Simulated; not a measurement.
# HgY, r2SCAN: a self-consistent calculation at fixed positions

Program: an electronic-structure code (development build), plane waves with its own PAW datasets. The cell is a slab in vacuum. It was generated, and needn't be a real material.

## Input

Lengths are in Å, energies in eV and positions fractional. Keys for the starting density, mixing and convergence are left out.

```yaml
crystal:
  lattice:
    - [3.758237, 0.0, 0.0]
    - [-0.135059, -3.743708, 0.0]
    - [0.0, 0.0, 15.276472]
  atoms:
    - { symbol: Hg, position: [0.001901, 0.950181, 0.054249] }
    - { symbol: "Y", position: [0.491484, 0.456763, 0.20558] }
kpoints:
  mp_grid: { grid: [5, 5, 1], shift: [0.5, 0.5, 0.0] }
magnetization:
  spin_polarized: false
scf:
  occupations: { method: fermi_dirac }
  lower_state_search: "off"
hamiltonian:
  pseudopotentials: { kind: paw }
  xc: r2scan
basis:
  ecutwfc: 500
```

## Result

- Free energy: -17686.1039 eV per cell, -8843.0519 eV per atom (its zero depends on the PAW datasets)
- Energy extrapolated to zero smearing: -17686.0429 eV per cell
- Valence electrons: 31
- k-points at the start of the run: 13
- Spin: not polarised

Electrons near each atom are the smooth valence density's integral over a sphere (radii in Å: Hg 1.40, Y 1.40). The spheres may overlap, only waves up to 11 Å⁻¹ are summed, and the values aren't ionic charges.

| Atom | Electrons |
|---|---|
| Hg 1 | 18.48 |
| Y 2 | 8.65 |

Long-wave Fourier components of the smooth valence density, as its integral over the cell times exp(-iG·r), in electrons:

| h k l | d, Å | Re | Im |
|---|---|---|---|
| 0 0 1 | 15.277 | 21.4 | -16.7 |
| 0 0 2 | 7.638 | 6.31 | -16.7 |
| 0 0 3 | 5.092 | 2.71 | -8.94 |
| 0 0 4 | 3.819 | 5.99 | -8.48 |
| 1 0 0 | 3.756 | 8.43 | -0.51 |
| 0 1 0 | 3.744 | 7.93 | 2.84 |
| 1 0 1 | 3.647 | 11.4 | 0.72 |
| 1 0 -1 | 3.647 | 12.2 | -1.24 |
| 0 1 1 | 3.636 | 11.1 | 4.70 |
| 0 1 -1 | 3.636 | 11.3 | 2.69 |
| 1 0 2 | 3.370 | 15.1 | -5.40 |
| 1 0 -2 | 3.370 | 15.7 | 5.65 |
| 0 1 2 | 3.362 | 16.5 | -0.67 |
| 0 1 -2 | 3.362 | 12.8 | 9.76 |

This state isn't known to be the ground state.
